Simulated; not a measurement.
# Cu2Bi4S8K2, PBE: a self-consistent calculation at fixed positions

Program: an electronic-structure code (development build), plane waves with its own PAW datasets. The cell is strained, with displaced atoms. It was generated, and needn't be a real material.

## Input

Lengths are in Å, energies in eV and positions fractional. Keys for the starting density, mixing and convergence are left out.

```yaml
crystal:
  lattice:
    - [3.983097, -0.033966, 0.023435]
    - [2.049616, -6.93415, -0.029937]
    - [-0.082974, -0.086268, -14.345231]
  atoms:
    - { symbol: Cu, position: [0.146609, 0.685286, 0.520698] }
    - { symbol: Cu, position: [0.853788, 0.295849, 0.030482] }
    - { symbol: Bi, position: [0.45004, 0.229104, 0.844489] }
    - { symbol: Bi, position: [0.694985, 0.81669, 0.324984] }
    - { symbol: S, position: [0.211738, 0.526683, 0.364102] }
    - { symbol: S, position: [0.768513, 0.523835, 0.863323] }
    - { symbol: S, position: [0.291383, 0.469675, 0.653578] }
    - { symbol: S, position: [0.766391, 0.55383, 0.134649] }
    - { symbol: Bi, position: [0.637564, 0.683836, 0.702827] }
    - { symbol: Bi, position: [0.367146, 0.30543, 0.197684] }
    - { symbol: S, position: [0.070571, 0.91473, 0.758893] }
    - { symbol: S, position: [0.953485, 0.038716, 0.28296] }
    - { symbol: K, position: [0.101087, 0.761479, 0.003913] }
    - { symbol: K, position: [0.894423, 0.207572, 0.483348] }
    - { symbol: S, position: [0.391637, 0.147835, 0.019007] }
    - { symbol: S, position: [0.568927, 0.862928, 0.499161] }
kpoints:
  mp_grid: { grid: [5, 3, 2], shift: [0.5, 0.0, 0.0] }
magnetization:
  spin_polarized: false
scf:
  occupations: { method: fermi_dirac }
  lower_state_search: "off"
hamiltonian:
  pseudopotentials: { kind: paw }
  xc: pbe
basis:
  ecutwfc: 420
```

## Result

- Free energy: -73134.1686 eV per cell, -4570.8855 eV per atom (its zero depends on the PAW datasets)
- Energy extrapolated to zero smearing: -73134.1636 eV per cell
- Valence electrons: 164
- k-points at the start of the run: 16
- Spin: not polarised

Electrons near each atom are the smooth valence density's integral over a sphere (radii in Å: Cu 1.40, Bi 1.40, S 1.32, K 1.40). The spheres may overlap, only waves up to 11 Å⁻¹ are summed, and the values aren't ionic charges.

| Atom | Electrons |
|---|---|
| Cu 1 | 18.54 |
| Cu 2 | 18.77 |
| Bi 3 | 12.59 |
| Bi 4 | 13.00 |
| S 5 | 5.33 |
| S 6 | 5.30 |
| S 7 | 5.41 |
| S 8 | 5.32 |
| Bi 9 | 12.87 |
| Bi 10 | 12.66 |
| S 11 | 5.28 |
| S 12 | 5.55 |
| K 13 | 7.85 |
| K 14 | 7.83 |
| S 15 | 5.53 |
| S 16 | 5.40 |

Long-wave Fourier components of the smooth valence density, as its integral over the cell times exp(-iG·r), in electrons:

| h k l | d, Å | Re | Im |
|---|---|---|---|
| 0 0 1 | 14.344 | 1.36 | -3.14 |
| 0 0 2 | 7.172 | 12.2 | -0.93 |
| 0 1 0 | 6.916 | -16.5 | 1.92 |
| 0 1 1 | 6.260 | -11.7 | -48.4 |
| 0 1 -1 | 6.200 | 7.50 | -37.6 |
| 0 1 2 | 5.009 | -4.60 | 11.9 |
| 0 1 -2 | 4.948 | -3.59 | -18.2 |
| 0 0 3 | 4.781 | 0.62 | -6.07 |
| 0 1 3 | 3.955 | 2.53 | 11.5 |
| 0 1 -3 | 3.911 | 5.36 | 8.92 |
| 1 1 0 | 3.844 | 1.31 | 11.6 |
| 1 0 0 | 3.810 | 5.10 | 5.34 |
| 1 1 -1 | 3.721 | -4.94 | -20.1 |
| 1 1 1 | 3.706 | 4.96 | -9.56 |

This state isn't known to be the ground state.
